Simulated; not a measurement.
# Eu2H2Os2, PBE +U: a self-consistent calculation at fixed positions

Program: an electronic-structure code (development build), plane waves with its own PAW datasets. The cell is a known structure type with other elements put in, at an estimated volume. It was generated, and needn't be a real material.

## Input

Lengths are in Å, energies in eV and positions fractional. Keys for the starting density, mixing and convergence are left out.

```yaml
crystal:
  lattice:
    - [3.60360852, 0.0, 0.0]
    - [0.0, 3.60360852, 0.0]
    - [0.0, 0.0, 7.91448442]
  atoms:
    - { symbol: Eu, position: [0.0, 0.5, 0.16], spin: 7.0 }
    - { symbol: Eu, position: [0.5, 0.0, 0.84], spin: -7.0 }
    - { symbol: H, position: [0.0, 0.0, 0.0], spin: 0.0 }
    - { symbol: H, position: [0.5, 0.5, 0.0], spin: 0.0 }
    - { symbol: Os, position: [0.0, 0.5, 0.675], spin: 2.0 }
    - { symbol: Os, position: [0.5, 0.0, 0.325], spin: -2.0 }
kpoints:
  mp_grid: { grid: [5, 5, 3], shift: [0.0, 0.0, 0.0] }
magnetization:
  spin_polarized: true
scf:
  occupations: { method: cold, width: 0.0464 }
hamiltonian:
  pseudopotentials: { kind: paw }
  xc: pbe
  hubbard:
    projectors: all-electron-ortho-atomic
    sites:
      - { species: Eu, l: f, u_eff: 3.51 }
      - { species: Os, l: d, u_eff: 3.6 }
basis:
  ecutwfc: 420
```

## Result

- Free energy: -40321.3362 eV per cell, -6720.2227 eV per atom (its zero depends on the PAW datasets)
- Energy extrapolated to zero smearing: -40321.3362 eV per cell
- Valence electrons: 68
- k-points at the start of the run: 38 (the crystal's symmetry wasn't imposed)
- Spin: collinear
- Total spin moment of the cell: about 0.0 μB

Electrons near each atom are the smooth valence density's integral over a sphere (radii in Å: Eu 1.40, H 0.66, Os 1.40). The spheres may overlap, only waves up to 11 Å⁻¹ are summed, and the values aren't ionic charges. The spin moments are the program's own, from other spheres that don't overlap.

| Atom | Electrons | Spin moment, μB |
|---|---|---|
| Eu 1 | 15.09 | 6.28 |
| Eu 2 | 15.09 | -6.28 |
| H 3 | 0.71 | 0.00 |
| H 4 | 0.71 | 0.00 |
| Os 5 | 14.56 | 2.17 |
| Os 6 | 14.56 | -2.17 |

Long-wave Fourier components of the smooth valence density, as its integral over the cell times exp(-iG·r), in electrons:

| h k l | d, Å | Re | Im |
|---|---|---|---|
| 0 0 1 | 7.915 | 5.14 | 0.00 |
| 0 0 2 | 3.957 | -22.0 | 0.00 |
| 1 0 1 | 3.280 | 0.00 | -0.05 |
| 0 1 2 | 2.664 | 0.02 | 28.5 |
| 0 1 -2 | 2.664 | -0.02 | -28.5 |
| 1 0 2 | 2.664 | 0.00 | -28.5 |
| 1 0 -2 | 2.664 | 0.00 | 28.5 |
| 0 0 3 | 2.638 | -0.03 | 0.00 |
| 1 1 0 | 2.548 | -30.1 | 0.01 |
| 1 -1 0 | 2.548 | -30.1 | -0.01 |
| 1 1 1 | 2.425 | -0.79 | -0.10 |
| 1 1 -1 | 2.425 | -0.72 | 0.01 |
| 1 -1 1 | 2.425 | -0.79 | 0.10 |
| 1 -1 -1 | 2.425 | -0.72 | -0.01 |

This state isn't known to be the ground state.
